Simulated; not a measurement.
# P2CsH4O8, r2SCAN: a self-consistent calculation at fixed positions

Program: an electronic-structure code (development build), plane waves with its own PAW datasets. The cell is a crystal's, with a point defect. It was generated, and needn't be a real material.

## Input

Lengths are in Å, energies in eV and positions fractional. Keys for the starting density, mixing and convergence are left out.

```yaml
crystal:
  lattice:
    - [-0.058828, 5.510302, 3.92878]
    - [-0.008808, -5.559129, 3.997666]
    - [5.880562, -0.001527, -4.012708]
  atoms:
    - { symbol: P, position: [0.002002, 0.001032, 0.003855] }
    - { symbol: P, position: [0.745622, 0.245658, 0.494712] }
    - { symbol: Cs, position: [0.484661, 0.489356, 0.000934] }
    - { symbol: H, position: [0.003321, 0.643549, 0.919624] }
    - { symbol: H, position: [0.725192, 0.082343, 0.082067] }
    - { symbol: H, position: [0.834137, 0.981766, 0.580836] }
    - { symbol: H, position: [0.391524, 0.253443, 0.417372] }
    - { symbol: O, position: [0.215202, 0.269971, 0.240297] }
    - { symbol: O, position: [0.030077, 0.975427, 0.759958] }
    - { symbol: O, position: [0.728381, 0.282256, 0.261077] }
    - { symbol: O, position: [0.025655, 0.463709, 0.740612] }
    - { symbol: O, position: [0.026416, 0.787216, 0.055345] }
    - { symbol: O, position: [0.726299, 0.968296, 0.940678] }
    - { symbol: O, position: [0.72156, 0.980876, 0.44536] }
    - { symbol: O, position: [0.535118, 0.276217, 0.554389] }
kpoints:
  mp_grid: { grid: [3, 3, 3], shift: [0.0, 0.0, 0.5] }
magnetization:
  spin_polarized: false
scf:
  occupations: { method: methfessel_paxton, width: 0.0252 }
  lower_state_search: "off"
hamiltonian:
  pseudopotentials: { kind: paw }
  xc: r2scan
total_charge: -2
basis:
  ecutwfc: 500
```

## Result

- Free energy: -11812.6973 eV per cell, -787.5132 eV per atom (its zero depends on the PAW datasets)
- Energy extrapolated to zero smearing: -11812.6974 eV per cell
- Valence electrons: 73
- k-points at the start of the run: 14
- Spin: not polarised

Electrons near each atom are the smooth valence density's integral over a sphere (radii in Å: P 1.39, Cs 1.40, H 0.66, O 0.95). The spheres may overlap, only waves up to 11 Å⁻¹ are summed, and the values aren't ionic charges.

| Atom | Electrons |
|---|---|
| P 1 | 6.93 |
| P 2 | 6.88 |
| Cs 3 | 6.73 |
| H 4 | 0.88 |
| H 5 | 0.88 |
| H 6 | 0.98 |
| H 7 | 0.91 |
| O 8 | 5.72 |
| O 9 | 5.68 |
| O 10 | 5.70 |
| O 11 | 5.69 |
| O 12 | 5.92 |
| O 13 | 5.90 |
| O 14 | 5.95 |
| O 15 | 5.92 |

Long-wave Fourier components of the smooth valence density, as its integral over the cell times exp(-iG·r), in electrons:

| h k l | d, Å | Re | Im |
|---|---|---|---|
| 0 0 1 | 5.846 | 6.28 | -0.08 |
| 0 1 -1 | 5.690 | 7.53 | 13.5 |
| 1 0 -1 | 5.664 | 7.50 | -14.3 |
| 0 1 0 | 5.649 | 7.80 | -14.2 |
| 1 0 0 | 5.573 | 7.43 | 13.0 |
| 1 -1 0 | 5.534 | 6.24 | 0.47 |
| 1 -1 -1 | 4.037 | 11.1 | 0.02 |
| 1 -1 1 | 4.001 | 10.2 | 0.12 |
| 1 1 -1 | 3.963 | 4.69 | 0.69 |
| 1 0 -2 | 3.358 | -6.50 | 12.2 |
| 0 1 -2 | 3.353 | 8.54 | 2.71 |
| 0 1 1 | 3.327 | -6.73 | 12.3 |
| 1 1 -2 | 3.306 | 7.57 | 19.2 |
| 1 0 1 | 3.302 | 8.76 | 2.36 |

This state isn't known to be the ground state.
